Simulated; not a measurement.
# BaPr2CoO5, a composed functional: a self-consistent calculation at fixed positions

Program: an electronic-structure code (development build), plane waves with its own PAW datasets. The cell is a known structure type with other elements put in, then strained and with its atoms displaced. It was generated, and needn't be a real material.

## Input

Lengths are in Å, energies in eV and positions fractional. Keys for the starting density, mixing and convergence are left out.

```yaml
crystal:
  lattice:
    - [-0.004041, 5.802938, 0.021135]
    - [3.792284, -0.002615, 0.011793]
    - [1.876086, 2.879244, -5.723066]
  atoms:
    - { symbol: Ba, position: [0.990327, 0.964562, 0.983013] }
    - { symbol: Pr, position: [0.741848, 0.219241, 0.59024] }
    - { symbol: Pr, position: [0.303797, 0.807445, 0.40689] }
    - { symbol: Co, position: [0.505451, 0.545891, 0.988831] }
    - { symbol: O, position: [0.484623, 0.020569, 0.996999] }
    - { symbol: O, position: [0.102315, 0.374928, 0.306171] }
    - { symbol: O, position: [0.574788, 0.326631, 0.32539] }
    - { symbol: O, position: [0.905806, 0.669992, 0.687973] }
    - { symbol: O, position: [0.407522, 0.628548, 0.706778] }
kpoints:
  mp_grid: { grid: [4, 5, 3], shift: [0.0, 0.5, 0.5] }
magnetization:
  spin_polarized: false
scf:
  occupations: { method: fermi_dirac }
  lower_state_search: "off"
hamiltonian:
  pseudopotentials: { kind: paw }
  xc: { exchange: pbe, correlation: lda }
basis:
  ecutwfc: 420
```

## Result

- Free energy: -28057.9702 eV per cell, -3117.5522 eV per atom (its zero depends on the PAW datasets)
- Energy extrapolated to zero smearing: -28057.5948 eV per cell
- Valence electrons: 83
- k-points at the start of the run: 31
- Spin: not polarised

Electrons near each atom are the smooth valence density's integral over a sphere (radii in Å: Ba 1.40, Pr 1.40, Co 1.39, O 0.95). The spheres may overlap, only waves up to 11 Å⁻¹ are summed, and the values aren't ionic charges.

| Atom | Electrons |
|---|---|
| Ba 1 | 7.41 |
| Pr 2 | 10.78 |
| Pr 3 | 10.69 |
| Co 4 | 17.07 |
| O 5 | 5.81 |
| O 6 | 5.75 |
| O 7 | 5.70 |
| O 8 | 5.77 |
| O 9 | 5.68 |

Long-wave Fourier components of the smooth valence density, as its integral over the cell times exp(-iG·r), in electrons:

| h k l | d, Å | Re | Im |
|---|---|---|---|
| 0 0 1 | 5.739 | 3.19 | 2.15 |
| 1 0 0 | 5.194 | -18.3 | 0.13 |
| 1 0 1 | 5.164 | -21.7 | 0.52 |
| 0 1 0 | 3.607 | -11.6 | 3.96 |
| 0 1 1 | 3.594 | -10.6 | 4.04 |
| 1 0 -1 | 3.205 | -4.38 | -0.81 |
| 1 0 2 | 3.184 | -3.10 | -2.64 |
| 1 -1 0 | 3.176 | 0.08 | 2.20 |
| 1 1 1 | 3.172 | 0.40 | 0.85 |
| 2 0 1 | 2.901 | 12.2 | -1.07 |
| 0 0 2 | 2.870 | 11.2 | 3.71 |
| 1 1 0 | 2.787 | 18.5 | -2.01 |
| 1 -1 1 | 2.781 | 18.2 | 4.89 |
| 1 -1 -1 | 2.778 | 19.3 | -0.74 |

This state isn't known to be the ground state.
